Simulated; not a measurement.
# TbO6H3C3, r2SCAN: a self-consistent calculation at fixed positions

Program: an electronic-structure code (development build), plane waves with its own PAW datasets. The cell is a crystal's, with a point defect. It was generated, and needn't be a real material.

## Input

Lengths are in Å, energies in eV and positions fractional. Keys for the starting density, mixing and convergence are left out.

```yaml
crystal:
  lattice:
    - [0.021849, 0.002538, 4.056272]
    - [-5.342531, 3.080239, 1.325602]
    - [0.038026, -6.104691, 1.348298]
  atoms:
    - { symbol: Tb, position: [0.146981, 0.990255, 0.989572], spin: 6.0 }
    - { symbol: O, position: [0.732889, 0.744385, 0.983988] }
    - { symbol: O, position: [0.742805, 0.994814, 0.743132] }
    - { symbol: O, position: [0.476141, 0.222089, 0.252019] }
    - { symbol: H, position: [0.042706, 0.403229, 0.975008] }
    - { symbol: O, position: [0.019602, 0.005863, 0.408798] }
    - { symbol: O, position: [0.440428, 0.587216, 0.608447] }
    - { symbol: C, position: [0.779985, 0.535579, 0.015916] }
    - { symbol: C, position: [0.776149, 0.975787, 0.526568] }
    - { symbol: C, position: [0.298648, 0.482591, 0.480518] }
    - { symbol: H, position: [0.55335, 0.505443, 0.00706] }
    - { symbol: H, position: [0.528291, 0.040467, 0.521238] }
    - { symbol: O, position: [0.040041, 0.522052, 0.513458] }
kpoints:
  mp_grid: { grid: [5, 4, 4], shift: [0.5, 0.5, 0.5] }
magnetization:
  spin_polarized: true
scf:
  occupations: { method: gaussian, width: 0.2904 }
hamiltonian:
  pseudopotentials: { kind: paw }
  xc: r2scan
basis:
  ecutwfc: 500
```

## Result

- Free energy: -14164.2510 eV per cell, -1089.5578 eV per atom (its zero depends on the PAW datasets)
- Energy extrapolated to zero smearing: -14164.2036 eV per cell
- Valence electrons: 70
- k-points at the start of the run: 40
- Spin: collinear
- Total spin moment of the cell: about 6.0 μB

Electrons near each atom are the smooth valence density's integral over a sphere (radii in Å: Tb 1.40, O 0.95, H 0.66, C 1.06). The spheres may overlap, only waves up to 11 Å⁻¹ are summed, and the values aren't ionic charges. The spin moments are the program's own, from other spheres that don't overlap.

| Atom | Electrons | Spin moment, μB |
|---|---|---|
| Tb 1 | 16.46 | 5.93 |
| O 2 | 5.74 | 0.02 |
| O 3 | 5.98 | 0.00 |
| O 4 | 5.74 | 0.09 |
| H 5 | 0.85 | 0.00 |
| O 6 | 6.06 | 0.00 |
| O 7 | 6.24 | 0.02 |
| C 8 | 4.46 | -0.05 |
| C 9 | 5.84 | 0.00 |
| C 10 | 7.70 | 0.00 |
| H 11 | 1.02 | 0.00 |
| H 12 | 0.98 | 0.00 |
| O 13 | 6.55 | 0.06 |

Long-wave Fourier components of the smooth valence density, as its integral over the cell times exp(-iG·r), in electrons:

| h k l | d, Å | Re | Im |
|---|---|---|---|
| 0 1 0 | 5.334 | 13.3 | 4.77 |
| 0 1 -1 | 5.322 | 22.4 | 3.69 |
| 0 0 1 | 5.276 | 3.78 | 2.46 |
| 1 0 0 | 3.724 | 6.59 | -1.91 |
| 1 0 1 | 3.707 | -1.45 | 0.00 |
| 1 1 0 | 3.704 | 5.71 | 1.64 |
| 0 2 -1 | 3.086 | -5.02 | -3.61 |
| 1 -1 1 | 3.064 | -2.48 | -18.8 |
| 0 1 1 | 3.059 | 4.07 | 2.96 |
| 0 1 -2 | 3.053 | -2.12 | 1.59 |
| 1 1 -1 | 3.038 | -0.51 | -18.0 |
| 1 1 1 | 3.024 | -0.35 | -15.7 |
| 0 2 0 | 2.667 | 23.3 | -5.04 |
| 0 2 -2 | 2.661 | 22.5 | -0.30 |

This state isn't known to be the ground state. An open f shell has many self-consistent states, and a run often ends in a higher one.
